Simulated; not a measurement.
# In2Co3S2, revPBE: a self-consistent calculation at fixed positions

Program: an electronic-structure code (development build), plane waves with its own PAW datasets. The cell matches entry 7221270 of the Crystallography Open Database, at 1.001 times its volume per atom.

## Input

Lengths are in Å, energies in eV and positions fractional. Keys for the starting density, mixing and convergence are left out.

```yaml
crystal:
  lattice:
    - [0.0, -3.038645, 4.364541]
    - [2.573815, -1.615178, -4.364541]
    - [2.92047, 1.615178, 4.364541]
  atoms:
    - { symbol: In, position: [0.0, 0.0, 0.0] }
    - { symbol: Co, position: [0.0, 0.5, 0.5] }
    - { symbol: Co, position: [0.5, 0.0, 0.5] }
    - { symbol: Co, position: [0.0, 0.0, 0.5] }
    - { symbol: S, position: [0.721, 0.279, 0.837] }
    - { symbol: S, position: [0.279, 0.721, 0.163] }
    - { symbol: In, position: [0.5, 0.5, 0.5] }
kpoints:
  mp_grid: { grid: [4, 4, 4], shift: [0.0, 0.0, 0.0] }
magnetization:
  spin_polarized: false
scf:
  occupations: { method: fermi_dirac }
  lower_state_search: "off"
hamiltonian:
  pseudopotentials: { kind: paw }
  xc: revpbe
basis:
  ecutwfc: 420
```

## Result

- Free energy: -28407.7494 eV per cell, -4058.2499 eV per atom (its zero depends on the PAW datasets)
- Energy extrapolated to zero smearing: -28407.6554 eV per cell
- Valence electrons: 89
- k-points at the start of the run: 13
- Spin: not polarised

Electrons near each atom are the smooth valence density's integral over a sphere (radii in Å: In 1.40, Co 1.39, S 1.32). The spheres may overlap, only waves up to 11 Å⁻¹ are summed, and the values aren't ionic charges.

| Atom | Electrons |
|---|---|
| In 1 | 11.44 |
| Co 2 | 17.15 |
| Co 3 | 17.15 |
| Co 4 | 17.15 |
| S 5 | 5.59 |
| S 6 | 5.59 |
| In 7 | 11.57 |

Long-wave Fourier components of the smooth valence density, as its integral over the cell times exp(-iG·r), in electrons:

| h k l | d, Å | Re | Im |
|---|---|---|---|
| 0 0 1 | 4.556 | -40.0 | 0.00 |
| 0 1 0 | 4.364 | 13.1 | 0.00 |
| 1 0 0 | 4.364 | 13.1 | 0.00 |
| 1 -1 1 | 4.364 | 13.1 | 0.00 |
| 1 0 1 | 3.819 | -2.62 | 0.00 |
| 0 1 -1 | 3.819 | -2.62 | 0.00 |
| 1 -1 0 | 3.819 | -2.62 | 0.00 |
| 0 1 1 | 2.744 | 5.10 | 0.00 |
| 1 0 -1 | 2.744 | 5.10 | 0.00 |
| 1 -1 2 | 2.744 | 5.10 | 0.00 |
| 1 1 0 | 2.659 | 5.68 | 0.00 |
| 1 -2 1 | 2.659 | 5.68 | 0.00 |
| 2 -1 1 | 2.659 | 5.68 | 0.00 |
| 1 0 2 | 2.351 | 8.36 | 0.00 |

This state isn't known to be the ground state.
